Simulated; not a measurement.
# H2Sn2Ga2Gd2, PBE: a self-consistent calculation at fixed positions

Program: an electronic-structure code (development build), plane waves with its own PAW datasets. The cell is a known structure type with other elements put in, at an estimated volume. It was generated, and needn't be a real material.

## Input

Lengths are in Å, energies in eV and positions fractional. Keys for the starting density, mixing and convergence are left out.

```yaml
crystal:
  lattice:
    - [2.21414974, 3.83501508, 0.0]
    - [-2.21414974, 3.83501508, 0.0]
    - [0.0, 0.0, 10.03345274]
  atoms:
    - { symbol: H, position: [0.6667, 0.6666, 0.482] }
    - { symbol: H, position: [0.6667, 0.6666, 0.982] }
    - { symbol: Sn, position: [0.3333, 0.3334, 0.22325] }
    - { symbol: Sn, position: [0.3333, 0.3334, 0.72325] }
    - { symbol: Ga, position: [0.6667, 0.6666, 0.3082] }
    - { symbol: Ga, position: [0.6667, 0.6666, 0.8082] }
    - { symbol: Gd, position: [0.0, 0.0, 0.0], spin: 7.0 }
    - { symbol: Gd, position: [0.0, 0.0, 0.5], spin: -7.0 }
kpoints:
  mp_grid: { grid: [5, 5, 2], shift: [0.0, 0.0, 0.5] }
magnetization:
  spin_polarized: true
scf:
  occupations: { method: fermi_dirac }
hamiltonian:
  pseudopotentials: { kind: paw }
  xc: pbe
basis:
  ecutwfc: 420
```

## Result

- Free energy: -38313.1261 eV per cell, -4789.1408 eV per atom (its zero depends on the PAW datasets)
- Energy extrapolated to zero smearing: -38312.9914 eV per cell
- Valence electrons: 92
- k-points at the start of the run: 15
- Spin: collinear
- Total spin moment of the cell: about 0.0 μB

Electrons near each atom are the smooth valence density's integral over a sphere (radii in Å: H 0.66, Sn 1.40, Ga 1.40, Gd 1.40). The spheres may overlap, only waves up to 11 Å⁻¹ are summed, and the values aren't ionic charges. The spin moments are the program's own, from other spheres that don't overlap.

| Atom | Electrons | Spin moment, μB |
|---|---|---|
| H 1 | 0.64 | 0.01 |
| H 2 | 0.64 | -0.01 |
| Sn 3 | 12.34 | 0.01 |
| Sn 4 | 12.34 | -0.01 |
| Ga 5 | 12.17 | 0.00 |
| Ga 6 | 12.17 | 0.00 |
| Gd 7 | 15.66 | 6.69 |
| Gd 8 | 15.66 | -6.69 |

Long-wave Fourier components of the smooth valence density, as its integral over the cell times exp(-iG·r), in electrons:

| h k l | d, Å | Re | Im |
|---|---|---|---|
| 0 0 2 | 5.017 | -7.70 | 7.88 |
| 0 1 0 | 3.835 | 3.96 | 2.07 |
| 1 0 0 | 3.835 | 3.98 | 2.07 |
| 1 1 0 | 3.835 | 3.98 | -2.07 |
| 0 1 2 | 3.047 | 19.4 | -0.62 |
| 0 1 -2 | 3.047 | 50.6 | 6.34 |
| 1 0 2 | 3.047 | 19.4 | -0.62 |
| 1 0 -2 | 3.047 | 50.6 | 6.34 |
| 1 1 2 | 3.047 | 50.6 | -6.34 |
| 1 1 -2 | 3.047 | 19.4 | 0.62 |
| 0 0 4 | 2.508 | 31.1 | -7.29 |
| 1 2 0 | 2.214 | 43.0 | 0.00 |
| 1 -1 0 | 2.214 | 43.0 | 0.00 |
| 2 1 0 | 2.214 | 43.0 | 0.00 |

This state isn't known to be the ground state.
